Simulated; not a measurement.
# Ni3Na3H9, PBE: a self-consistent calculation at fixed positions

Program: an electronic-structure code (development build), plane waves with its own PAW datasets. The cell is a slab in vacuum. It was generated, and needn't be a real material.

## Input

Lengths are in Å, energies in eV and positions fractional. Keys for the starting density, mixing and convergence are left out.

```yaml
crystal:
  lattice:
    - [3.64673, 0.0, 0.0]
    - [0.018981, -3.360662, 0.0]
    - [0.0, 0.0, 21.967285]
  atoms:
    - { symbol: Ni, position: [0.963058, 0.981941, 0.043727] }
    - { symbol: Ni, position: [0.009759, 0.005744, 0.195164] }
    - { symbol: Ni, position: [0.974326, 0.016174, 0.351282] }
    - { symbol: Na, position: [0.497737, 0.54552, 0.119684] }
    - { symbol: Na, position: [0.452653, 0.551904, 0.272131] }
    - { symbol: Na, position: [0.514611, 0.539735, 0.424932] }
    - { symbol: H, position: [0.043916, 0.476363, 0.034324] }
    - { symbol: H, position: [0.990967, 0.510493, 0.182905] }
    - { symbol: H, position: [0.039583, 0.48362, 0.338417] }
    - { symbol: H, position: [0.474569, 0.99722, 0.036889] }
    - { symbol: H, position: [0.525179, 0.049534, 0.191676] }
    - { symbol: H, position: [0.479081, 0.081187, 0.344628] }
    - { symbol: H, position: [0.946196, 0.980688, 0.127002] }
    - { symbol: H, position: [0.003127, 0.989428, 0.263533] }
    - { symbol: H, position: [0.995275, 0.005276, 0.424766] }
kpoints:
  mp_grid: { grid: [5, 5, 1], shift: [0.0, 0.0, 0.0] }
magnetization:
  spin_polarized: false
scf:
  occupations: { method: fermi_dirac }
  lower_state_search: "off"
hamiltonian:
  pseudopotentials: { kind: paw }
  xc: pbe
basis:
  ecutwfc: 420
```

## Result

- Free energy: -22121.2637 eV per cell, -1474.7509 eV per atom (its zero depends on the PAW datasets)
- Energy extrapolated to zero smearing: -22121.1981 eV per cell
- Valence electrons: 90
- k-points at the start of the run: 13
- Spin: not polarised

Electrons near each atom are the smooth valence density's integral over a sphere (radii in Å: Ni 1.38, Na 1.40, H 0.66). The spheres may overlap, only waves up to 11 Å⁻¹ are summed, and the values aren't ionic charges.

| Atom | Electrons |
|---|---|
| Ni 1 | 17.49 |
| Ni 2 | 18.13 |
| Ni 3 | 17.81 |
| Na 4 | 8.42 |
| Na 5 | 8.44 |
| Na 6 | 8.29 |
| H 7 | 0.65 |
| H 8 | 0.68 |
| H 9 | 0.68 |
| H 10 | 0.62 |
| H 11 | 0.64 |
| H 12 | 0.64 |
| H 13 | 0.71 |
| H 14 | 0.71 |
| H 15 | 0.66 |

Long-wave Fourier components of the smooth valence density, as the integral over the cell of the density times exp(-iG·r), in electrons:

| h k l | d, Å | Re | Im |
|---|---|---|---|
| 0 0 1 | 21.967 | 11.4 | -61.2 |
| 0 0 2 | 10.984 | -7.28 | -3.19 |
| 0 0 3 | 7.322 | 10.9 | -18.0 |
| 0 0 4 | 5.492 | -7.14 | -5.71 |
| 0 0 5 | 4.394 | 15.1 | -4.11 |
| 0 0 6 | 3.661 | 5.66 | -24.1 |
| 1 0 0 | 3.647 | 24.8 | 3.11 |
| 1 0 1 | 3.597 | 11.9 | -14.9 |
| 1 0 -1 | 3.597 | 11.6 | 17.3 |
| 1 0 2 | 3.461 | -2.40 | 1.56 |
| 1 0 -2 | 3.461 | -1.11 | 8.30 |
| 0 1 0 | 3.361 | 24.8 | 4.97 |
| 0 1 1 | 3.322 | 14.3 | -14.0 |
| 0 1 -1 | 3.322 | 8.95 | 18.0 |

This state isn't known to be the ground state. Spin polarisation was switched off, and a magnetic state may lie much lower.
